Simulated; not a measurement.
# Pd4Sb4Se4, r2SCAN: a self-consistent calculation at fixed positions

Program: an electronic-structure code (development build), plane waves with its own PAW datasets. The cell is a slab in vacuum. It was generated, and needn't be a real material.

## Input

Lengths are in Å, energies in eV and positions fractional. Keys for the starting density, mixing and convergence are left out.

```yaml
crystal:
  lattice:
    - [6.317539, 0.0, 0.0]
    - [-0.010974, -8.961495, 0.0]
    - [0.0, 0.0, 20.63303741]
  atoms:
    - { symbol: Pd, position: [0.031395, 0.054105, 0.41196067] }
    - { symbol: Pd, position: [0.027732, 0.554928, 0.41528592] }
    - { symbol: Pd, position: [0.518482, 0.83156, 0.52120887] }
    - { symbol: Pd, position: [0.522298, 0.298449, 0.51713572] }
    - { symbol: Sb, position: [0.622572, 0.687579, 0.41656514] }
    - { symbol: Sb, position: [0.364515, 0.064778, 0.46768228] }
    - { symbol: Sb, position: [0.896789, 0.313232, 0.47065138] }
    - { symbol: Sb, position: [0.114184, 0.692205, 0.51767939] }
    - { symbol: Se, position: [0.368771, 0.429704, 0.41213511] }
    - { symbol: Se, position: [0.584138, 0.568188, 0.58803933] }
    - { symbol: Se, position: [0.142547, 0.308767, 0.57531546] }
    - { symbol: Se, position: [0.841292, 0.934318, 0.52657795] }
kpoints:
  mp_grid: { grid: [3, 2, 1], shift: [0.5, 0.0, 0.0] }
magnetization:
  spin_polarized: false
scf:
  occupations: { method: fermi_dirac }
  lower_state_search: "off"
hamiltonian:
  pseudopotentials: { kind: paw }
  xc: r2scan
efield:
  axis: 3
  dipole_correction: true
basis:
  ecutwfc: 500
```

## Result

- Free energy: -75849.4973 eV per cell, -6320.7914 eV per atom (its zero depends on the PAW datasets)
- Energy extrapolated to zero smearing: -75849.3792 eV per cell
- Valence electrons: 196
- k-points at the start of the run: 4
- Spin: not polarised

Electrons near each atom are the smooth valence density's integral over a sphere (radii in Å: Pd 1.40, Sb 1.40, Se 1.40). The spheres may overlap, only waves up to 11 Å⁻¹ are summed, and the values aren't ionic charges.

| Atom | Electrons |
|---|---|
| Pd 1 | 17.23 |
| Pd 2 | 17.41 |
| Pd 3 | 17.52 |
| Pd 4 | 17.30 |
| Sb 5 | 12.92 |
| Sb 6 | 13.16 |
| Sb 7 | 13.06 |
| Sb 8 | 12.93 |
| Se 9 | 14.97 |
| Se 10 | 14.72 |
| Se 11 | 14.82 |
| Se 12 | 15.09 |

Long-wave Fourier components of the smooth valence density, as its integral over the cell times exp(-iG·r), in electrons:

| h k l | d, Å | Re | Im |
|---|---|---|---|
| 0 0 1 | 20.633 | -179 | -15.6 |
| 0 0 2 | 10.316 | 134 | 24.5 |
| 0 1 0 | 8.961 | -18.9 | -2.13 |
| 0 1 1 | 8.220 | 13.7 | 2.61 |
| 0 1 -1 | 8.220 | 13.9 | 1.55 |
| 0 0 3 | 6.878 | -75.9 | -23.0 |
| 0 1 2 | 6.765 | 0.33 | -2.95 |
| 0 1 -2 | 6.765 | -1.64 | -0.68 |
| 1 0 0 | 6.317 | -3.54 | -5.79 |
| 1 0 1 | 6.041 | -0.67 | -6.05 |
| 1 0 -1 | 6.041 | 9.42 | 14.9 |
| 0 1 3 | 5.456 | -18.7 | 2.95 |
| 0 1 -3 | 5.456 | -12.4 | -0.76 |
| 1 0 2 | 5.388 | 1.76 | 16.9 |

This state isn't known to be the ground state.
